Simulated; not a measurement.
# P2Sr2Ag2, LDA with spin-orbit coupling: a self-consistent calculation at fixed positions

Program: an electronic-structure code (development build), plane waves with its own PAW datasets. The cell is strained, with displaced atoms. It was generated, and needn't be a real material.

## Input

Lengths are in Å, energies in eV and positions fractional. Keys for the starting density, mixing and convergence are left out.

```yaml
crystal:
  lattice:
    - [4.468593, -0.002775, 0.003608]
    - [-2.2367, 3.892737, 0.00381]
    - [0.006735, 0.0121, 8.349621]
  atoms:
    - { symbol: P, position: [0.337346, 0.659556, 0.246324] }
    - { symbol: P, position: [0.667718, 0.326512, 0.741584] }
    - { symbol: Sr, position: [0.001553, 0.003026, 0.000675] }
    - { symbol: Sr, position: [0.998052, 0.996134, 0.498937] }
    - { symbol: Ag, position: [0.333331, 0.665358, 0.751464] }
    - { symbol: Ag, position: [0.661039, 0.331369, 0.240291] }
kpoints:
  mp_grid: { grid: [5, 5, 2], shift: [0.5, 0.0, 0.5] }
magnetization:
  noncollinear: true
  spin_orbit: true
scf:
  occupations: { method: fermi_dirac }
hamiltonian:
  pseudopotentials: { kind: paw_fr }
  xc: lda
basis:
  ecutwfc: 420
```

## Result

- Free energy: -23267.2397 eV per cell, -3877.8733 eV per atom (its zero depends on the PAW datasets)
- Energy extrapolated to zero smearing: -23267.2384 eV per cell
- Valence electrons: 68
- k-points at the start of the run: 25
- Spin: spinor wavefunctions, with every site's spin moment under 0.01 μB

Electrons near each atom are the smooth valence density's integral over a sphere (radii in Å: P 1.39, Sr 1.40, Ag 1.40). The spheres may overlap, only waves up to 11 Å⁻¹ are summed, and the values aren't ionic charges.

| Atom | Electrons |
|---|---|
| P 1 | 4.42 |
| P 2 | 4.41 |
| Sr 3 | 8.02 |
| Sr 4 | 8.01 |
| Ag 5 | 18.16 |
| Ag 6 | 18.16 |

Long-wave Fourier components of the smooth valence density, as the integral over the cell of the density times exp(-iG·r), in electrons:

| h k l | d, Å | Re | Im |
|---|---|---|---|
| 0 0 1 | 8.350 | 1.13 | -0.06 |
| 0 0 2 | 4.175 | -23.6 | -2.01 |
| 0 1 0 | 3.891 | -5.55 | -0.25 |
| 1 -1 0 | 3.877 | -5.14 | 0.05 |
| 1 0 0 | 3.873 | -6.09 | -0.21 |
| 0 1 1 | 3.531 | -20.5 | -0.84 |
| 0 1 -1 | 3.523 | 19.5 | -0.57 |
| 1 0 1 | 3.517 | 19.2 | 0.75 |
| 1 -1 -1 | 3.517 | 19.7 | 0.15 |
| 1 -1 1 | 3.517 | -20.6 | -0.86 |
| 1 0 -1 | 3.510 | -20.2 | -0.09 |
| 0 1 2 | 2.851 | 20.7 | 0.88 |
| 1 0 2 | 2.843 | 24.1 | 1.10 |
| 0 1 -2 | 2.842 | 23.7 | -0.62 |

This state isn't known to be the ground state.
